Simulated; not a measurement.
# Pd3SmB2, PBE: a self-consistent calculation at fixed positions

Program: an electronic-structure code (development build), plane waves with its own PAW datasets. The cell is a known structure type with other elements put in, then strained and with its atoms displaced. It was generated, and needn't be a real material.

## Input

Lengths are in Å, energies in eV and positions fractional. Keys for the starting density, mixing and convergence are left out.

```yaml
crystal:
  lattice:
    - [2.837818, 4.795252, -0.129073]
    - [-2.629349, 4.674893, 0.012184]
    - [-0.079545, -0.038003, 3.049218]
  atoms:
    - { symbol: Pd, position: [0.513249, 0.473003, 0.515054] }
    - { symbol: Pd, position: [0.506654, 0.010444, 0.494957] }
    - { symbol: Pd, position: [0.004341, 0.480323, 0.520838] }
    - { symbol: Sm, position: [0.991471, 0.019279, 0.001382] }
    - { symbol: B, position: [0.367907, 0.316873, 0.97209] }
    - { symbol: B, position: [0.68183, 0.663946, 0.993874] }
kpoints:
  mp_grid: { grid: [4, 4, 6], shift: [0.5, 0.0, 0.5] }
magnetization:
  spin_polarized: false
scf:
  occupations: { method: fermi_dirac }
  lower_state_search: "off"
hamiltonian:
  pseudopotentials: { kind: paw }
  xc: pbe
basis:
  ecutwfc: 420
```

## Result

- Free energy: -29471.7726 eV per cell, -4911.9621 eV per atom (its zero depends on the PAW datasets)
- Energy extrapolated to zero smearing: -29471.3703 eV per cell
- Valence electrons: 76
- k-points at the start of the run: 48
- Spin: not polarised

Electrons near each atom are the smooth valence density's integral over a sphere (radii in Å: Pd 1.40, Sm 1.40, B 1.15). The spheres may overlap, only waves up to 11 Å⁻¹ are summed, and the values aren't ionic charges.

| Atom | Electrons |
|---|---|
| Pd 1 | 17.86 |
| Pd 2 | 17.89 |
| Pd 3 | 17.71 |
| Sm 4 | 13.88 |
| B 5 | 3.21 |
| B 6 | 2.92 |

Long-wave Fourier components of the smooth valence density, as its integral over the cell times exp(-iG·r), in electrons:

| h k l | d, Å | Re | Im |
|---|---|---|---|
| 1 0 0 | 4.818 | -5.17 | 2.52 |
| 1 1 0 | 4.731 | -4.87 | 0.85 |
| 0 1 0 | 4.642 | -4.64 | -6.91 |
| 0 0 1 | 3.046 | -23.5 | 2.55 |
| 2 1 0 | 2.783 | -0.80 | -3.15 |
| 1 -1 0 | 2.729 | -1.09 | -0.46 |
| 1 2 0 | 2.681 | -0.61 | -0.10 |
| 1 0 -1 | 2.643 | 16.7 | -0.90 |
| 1 1 -1 | 2.588 | 16.5 | -1.20 |
| 0 1 1 | 2.585 | 16.6 | -0.09 |
| 1 1 1 | 2.534 | 16.0 | -1.58 |
| 1 0 1 | 2.511 | 16.0 | 0.04 |
| 0 1 -1 | 2.510 | 15.3 | 5.31 |
| 2 0 0 | 2.409 | 34.1 | -1.85 |

This state isn't known to be the ground state.
